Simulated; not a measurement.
# P2Ag6O8, PBE: a self-consistent calculation at fixed positions

Program: an electronic-structure code (development build), plane waves with its own PAW datasets. The cell is strained, with displaced atoms. It was generated, and needn't be a real material.

## Input

Lengths are in Å, energies in eV and positions fractional. Keys for the starting density, mixing and convergence are left out.

```yaml
crystal:
  lattice:
    - [5.909611, 0.008539, -0.00756]
    - [0.008539, 5.928922, 0.012872]
    - [-0.00756, 0.012872, 5.969653]
  atoms:
    - { symbol: P, position: [0.997717, 0.998131, 0.998483] }
    - { symbol: P, position: [0.498127, 0.495823, 0.497242] }
    - { symbol: Ag, position: [0.501069, 0.247643, 0.004745] }
    - { symbol: Ag, position: [0.753592, 0.998863, 0.493971] }
    - { symbol: Ag, position: [0.496299, 0.747013, 0.007619] }
    - { symbol: Ag, position: [0.24956, 0.001463, 0.50337] }
    - { symbol: Ag, position: [0.001795, 0.495042, 0.247872] }
    - { symbol: Ag, position: [0.997775, 0.498619, 0.745808] }
    - { symbol: O, position: [0.34373, 0.35093, 0.344626] }
    - { symbol: O, position: [0.842032, 0.154454, 0.157597] }
    - { symbol: O, position: [0.656864, 0.651639, 0.35177] }
    - { symbol: O, position: [0.159246, 0.847488, 0.151974] }
    - { symbol: O, position: [0.352137, 0.660293, 0.658894] }
    - { symbol: O, position: [0.846502, 0.850495, 0.843253] }
    - { symbol: O, position: [0.654209, 0.353142, 0.664411] }
    - { symbol: O, position: [0.161591, 0.157462, 0.847392] }
kpoints:
  mp_grid: { grid: [3, 3, 3], shift: [0.0, 0.0, 0.5] }
magnetization:
  spin_polarized: false
scf:
  occupations: { method: fermi_dirac }
  lower_state_search: "off"
hamiltonian:
  pseudopotentials: { kind: paw }
  xc: pbe
basis:
  ecutwfc: 420
```

## Result

- Free energy: -51590.2436 eV per cell, -3224.3902 eV per atom (its zero depends on the PAW datasets)
- Energy extrapolated to zero smearing: -51590.2309 eV per cell
- Valence electrons: 172
- k-points at the start of the run: 14
- Spin: not polarised

Electrons near each atom are the smooth valence density's integral over a sphere (radii in Å: P 1.39, Ag 1.40, O 0.95). The spheres may overlap, only waves up to 11 Å⁻¹ are summed, and the values aren't ionic charges.

| Atom | Electrons |
|---|---|
| P 1 | 8.64 |
| P 2 | 8.86 |
| Ag 3 | 18.01 |
| Ag 4 | 17.98 |
| Ag 5 | 17.99 |
| Ag 6 | 17.98 |
| Ag 7 | 17.99 |
| Ag 8 | 17.98 |
| O 9 | 5.85 |
| O 10 | 5.80 |
| O 11 | 5.83 |
| O 12 | 5.81 |
| O 13 | 5.78 |
| O 14 | 5.83 |
| O 15 | 5.81 |
| O 16 | 5.78 |

Long-wave Fourier components of the smooth valence density, as its integral over the cell times exp(-iG·r), in electrons:

| h k l | d, Å | Re | Im |
|---|---|---|---|
| 0 0 1 | 5.970 | 0.01 | -1.22 |
| 0 1 0 | 5.929 | -0.24 | -0.62 |
| 1 0 0 | 5.910 | -0.08 | -0.27 |
| 0 1 1 | 4.216 | -12.0 | -0.65 |
| 1 0 -1 | 4.205 | -13.1 | -1.44 |
| 0 1 -1 | 4.198 | -11.3 | -0.15 |
| 1 0 1 | 4.194 | -12.4 | 0.22 |
| 1 1 0 | 4.192 | -11.2 | -1.00 |
| 1 -1 0 | 4.179 | -11.5 | 0.50 |
| 1 1 1 | 3.432 | 1.72 | 0.40 |
| 1 -1 -1 | 3.432 | -3.23 | -0.57 |
| 1 1 -1 | 3.428 | -0.17 | 0.47 |
| 1 -1 1 | 3.416 | 0.74 | 0.13 |
| 0 0 2 | 2.985 | 15.0 | -2.04 |

This state isn't known to be the ground state.
